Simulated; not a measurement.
# Bi4Pb2CdS9, revPBE: a self-consistent calculation at fixed positions

Program: an electronic-structure code (development build), plane waves with its own PAW datasets. The cell is strained, with displaced atoms. It was generated, and needn't be a real material.

## Input

Lengths are in Å, energies in eV and positions fractional. Keys for the starting density, mixing and convergence are left out.

```yaml
crystal:
  lattice:
    - [-0.001083, 3.910753, -0.010795]
    - [6.696222, -1.957152, 0.157155]
    - [2.299176, 0.039474, -15.512891]
  atoms:
    - { symbol: Bi, position: [0.751995, 0.497861, 0.871308] }
    - { symbol: Bi, position: [0.267038, 0.496703, 0.13079] }
    - { symbol: Bi, position: [0.341424, 0.693168, 0.566015] }
    - { symbol: Bi, position: [0.670289, 0.313451, 0.432196] }
    - { symbol: Pb, position: [0.058147, 0.096302, 0.679697] }
    - { symbol: Pb, position: [0.95756, 0.909972, 0.313289] }
    - { symbol: Cd, position: [0.008096, 0.008587, 0.00204] }
    - { symbol: S, position: [0.641227, 0.285228, 0.036228] }
    - { symbol: S, position: [0.361466, 0.731684, 0.96432] }
    - { symbol: S, position: [0.102311, 0.218252, 0.843549] }
    - { symbol: S, position: [0.902954, 0.780298, 0.159155] }
    - { symbol: S, position: [0.006775, 0.002596, 0.497667] }
    - { symbol: S, position: [0.72946, 0.414034, 0.616015] }
    - { symbol: S, position: [0.287784, 0.583039, 0.380746] }
    - { symbol: S, position: [0.405092, 0.818498, 0.726437] }
    - { symbol: S, position: [0.586713, 0.178633, 0.277748] }
kpoints:
  mp_grid: { grid: [5, 3, 2], shift: [0.0, 0.5, 0.0] }
magnetization:
  spin_polarized: false
scf:
  occupations: { method: fermi_dirac }
  lower_state_search: "off"
hamiltonian:
  pseudopotentials: { kind: paw }
  xc: revpbe
basis:
  ecutwfc: 420
```

## Result

- Free energy: -89872.3128 eV per cell, -5617.0195 eV per atom (its zero depends on the PAW datasets)
- Energy extrapolated to zero smearing: -89872.3113 eV per cell
- Valence electrons: 162
- k-points at the start of the run: 16
- Spin: not polarised

Electrons near each atom are the smooth valence density's integral over a sphere (radii in Å: Bi 1.40, Pb 1.40, Cd 1.40, S 1.32). The spheres may overlap, only waves up to 11 Å⁻¹ are summed, and the values aren't ionic charges.

| Atom | Electrons |
|---|---|
| Bi 1 | 12.56 |
| Bi 2 | 12.56 |
| Bi 3 | 12.64 |
| Bi 4 | 12.67 |
| Pb 5 | 11.94 |
| Pb 6 | 11.99 |
| Cd 7 | 18.56 |
| S 8 | 5.25 |
| S 9 | 5.21 |
| S 10 | 5.26 |
| S 11 | 5.28 |
| S 12 | 5.27 |
| S 13 | 5.28 |
| S 14 | 5.28 |
| S 15 | 5.25 |
| S 16 | 5.31 |

Long-wave Fourier components of the smooth valence density, as its integral over the cell times exp(-iG·r), in electrons:

| h k l | d, Å | Re | Im |
|---|---|---|---|
| 0 0 1 | 15.561 | 3.38 | -0.99 |
| 0 0 2 | 7.780 | 19.6 | -0.48 |
| 0 1 0 | 6.646 | 4.15 | -1.59 |
| 0 1 1 | 6.406 | 4.07 | -0.91 |
| 0 1 -1 | 5.855 | -1.24 | -0.54 |
| 0 1 2 | 5.395 | 8.03 | -1.85 |
| 0 0 3 | 5.187 | 16.4 | 0.93 |
| 0 1 -2 | 4.769 | -9.87 | -0.34 |
| 0 1 3 | 4.360 | 25.2 | -0.92 |
| 0 0 4 | 3.890 | -6.21 | -0.75 |
| 0 1 -3 | 3.863 | 53.4 | -2.00 |
| 1 -1 0 | 3.753 | 17.6 | -0.71 |
| 1 0 0 | 3.750 | 19.2 | -1.49 |
| 1 0 1 | 3.680 | 15.3 | -0.26 |

This state isn't known to be the ground state.
